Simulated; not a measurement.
# Y2Ge2K2S8, PBE: a self-consistent calculation at fixed positions

Program: an electronic-structure code (development build), plane waves with its own PAW datasets. The cell matches entry 1563693 of the Crystallography Open Database, at 1.046 times its volume per atom.

## Input

Lengths are in Å, energies in eV and positions fractional. Keys for the starting density, mixing and convergence are left out.

```yaml
crystal:
  lattice:
    - [6.526193, 0.0, 0.0]
    - [0.0, 6.742447, 0.0]
    - [-2.712066, 0.0, 8.312307]
  atoms:
    - { symbol: "Y", position: [0.23042, 0.48217, 0.55148] }
    - { symbol: "Y", position: [0.76958, 0.98217, 0.44852] }
    - { symbol: Ge, position: [0.77893, 0.51702, 0.67611] }
    - { symbol: Ge, position: [0.22107, 0.01702, 0.32389] }
    - { symbol: K, position: [0.26569, 0.5009, 0.06317] }
    - { symbol: K, position: [0.73431, 0.0009, 0.93683] }
    - { symbol: S, position: [0.5771, 0.5186, 0.83662] }
    - { symbol: S, position: [0.4229, 0.0186, 0.16338] }
    - { symbol: S, position: [0.0282, 0.75584, 0.7201] }
    - { symbol: S, position: [0.9718, 0.25584, 0.2799] }
    - { symbol: S, position: [0.9861, 0.24658, 0.70269] }
    - { symbol: S, position: [0.0139, 0.74658, 0.29731] }
    - { symbol: S, position: [0.56673, 0.5804, 0.42636] }
    - { symbol: S, position: [0.43327, 0.0804, 0.57364] }
kpoints:
  mp_grid: { grid: [3, 3, 2], shift: [0.5, 0.5, 0.5] }
magnetization:
  spin_polarized: false
scf:
  occupations: { method: fermi_dirac }
  lower_state_search: "off"
hamiltonian:
  pseudopotentials: { kind: paw }
  xc: pbe
basis:
  ecutwfc: 420
```

## Result

- Free energy: -26597.1216 eV per cell, -1899.7944 eV per atom (its zero depends on the PAW datasets)
- Energy extrapolated to zero smearing: -26597.1216 eV per cell
- Valence electrons: 116
- k-points at the start of the run: 6
- Spin: not polarised

Electrons near each atom are the smooth valence density's integral over a sphere (radii in Å: Y 1.40, Ge 1.40, K 1.40, S 1.32). The spheres may overlap, only waves up to 11 Å⁻¹ are summed, and the values aren't ionic charges.

| Atom | Electrons |
|---|---|
| Y 1 | 8.73 |
| Y 2 | 8.73 |
| Ge 3 | 13.40 |
| Ge 4 | 13.40 |
| K 5 | 7.81 |
| K 6 | 7.81 |
| S 7 | 5.36 |
| S 8 | 5.36 |
| S 9 | 5.37 |
| S 10 | 5.37 |
| S 11 | 5.38 |
| S 12 | 5.38 |
| S 13 | 5.38 |
| S 14 | 5.38 |

Long-wave Fourier components of the smooth valence density, as its integral over the cell times exp(-iG·r), in electrons:

| h k l | d, Å | Re | Im |
|---|---|---|---|
| 0 0 1 | 8.312 | -24.4 | 0.00 |
| 1 0 0 | 6.204 | 6.93 | 0.00 |
| 1 0 -1 | 5.932 | 16.8 | 0.00 |
| 0 1 1 | 5.236 | -0.86 | -24.7 |
| 0 1 -1 | 5.236 | 0.86 | 24.7 |
| 1 1 0 | 4.566 | -3.91 | -1.56 |
| 1 -1 0 | 4.566 | 3.91 | -1.56 |
| 1 1 -1 | 4.454 | 4.80 | 9.81 |
| 1 -1 -1 | 4.454 | -4.80 | 9.81 |
| 1 0 1 | 4.365 | -27.0 | 0.00 |
| 0 0 2 | 4.156 | -6.22 | 0.00 |
| 1 0 -2 | 4.089 | -10.9 | 0.00 |
| 1 1 1 | 3.664 | 1.92 | 7.52 |
| 1 -1 1 | 3.664 | -1.92 | 7.52 |

This state isn't known to be the ground state.
